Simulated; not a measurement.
# Y2P2F6, r2SCAN: a self-consistent calculation at fixed positions

Program: an electronic-structure code (development build), plane waves with its own PAW datasets. The cell is a known structure type with other elements put in, at an estimated volume. It was generated, and needn't be a real material.

## Input

Lengths are in Å, energies in eV and positions fractional. Keys for the starting density, mixing and convergence are left out.

```yaml
crystal:
  lattice:
    - [1.944336, 3.367686, 0.0]
    - [-1.944336, 3.367686, 0.0]
    - [0.0, 0.0, 11.116533]
  atoms:
    - { symbol: "Y", position: [0.0, 0.0, 0.0] }
    - { symbol: "Y", position: [0.0, 0.0, 0.5] }
    - { symbol: P, position: [0.3333, 0.3334, 0.25] }
    - { symbol: P, position: [0.6666, 0.6667, 0.75] }
    - { symbol: F, position: [0.0, 0.0, 0.25] }
    - { symbol: F, position: [0.0, 0.0, 0.75] }
    - { symbol: F, position: [0.3333, 0.3334, 0.077] }
    - { symbol: F, position: [0.6666, 0.6667, 0.577] }
    - { symbol: F, position: [0.3333, 0.3334, 0.423] }
    - { symbol: F, position: [0.6667, 0.6667, 0.923] }
kpoints:
  mp_grid: { grid: [5, 5, 2], shift: [0.0, 0.0, 0.0] }
magnetization:
  spin_polarized: false
scf:
  occupations: { method: fermi_dirac }
  lower_state_search: "off"
hamiltonian:
  pseudopotentials: { kind: paw }
  xc: r2scan
basis:
  ecutwfc: 500
```

## Result

- Free energy: -14094.5928 eV per cell, -1409.4593 eV per atom (its zero depends on the PAW datasets)
- Energy extrapolated to zero smearing: -14094.4617 eV per cell
- Valence electrons: 74
- k-points at the start of the run: 26
- Spin: not polarised

Electrons near each atom are the smooth valence density's integral over a sphere (radii in Å: Y 1.40, P 1.39, F 0.96). The spheres may overlap, only waves up to 11 Å⁻¹ are summed, and the values aren't ionic charges.

| Atom | Electrons |
|---|---|
| Y 1 | 8.80 |
| Y 2 | 8.80 |
| P 3 | 4.50 |
| P 4 | 4.50 |
| F 5 | 6.68 |
| F 6 | 6.68 |
| F 7 | 6.80 |
| F 8 | 6.80 |
| F 9 | 6.80 |
| F 10 | 6.80 |

Long-wave Fourier components of the smooth valence density, as its integral over the cell times exp(-iG·r), in electrons:

| h k l | d, Å | Re | Im |
|---|---|---|---|
| 0 0 2 | 5.558 | 10.7 | 0.00 |
| 0 1 0 | 3.368 | 9.68 | 0.00 |
| 1 0 0 | 3.368 | 9.68 | 0.00 |
| 1 1 0 | 3.368 | 9.68 | 0.00 |
| 0 1 1 | 3.223 | -12.1 | 0.00 |
| 0 1 -1 | 3.223 | 12.1 | 0.00 |
| 1 0 1 | 3.223 | -12.1 | 0.00 |
| 1 0 -1 | 3.223 | 12.1 | 0.00 |
| 1 1 1 | 3.223 | 12.1 | 0.00 |
| 1 1 -1 | 3.223 | -12.1 | 0.00 |
| 0 1 2 | 2.880 | -5.12 | 0.00 |
| 0 1 -2 | 2.880 | -5.12 | 0.00 |
| 1 0 2 | 2.880 | -5.12 | 0.00 |
| 1 0 -2 | 2.880 | -5.12 | 0.00 |

This state isn't known to be the ground state.
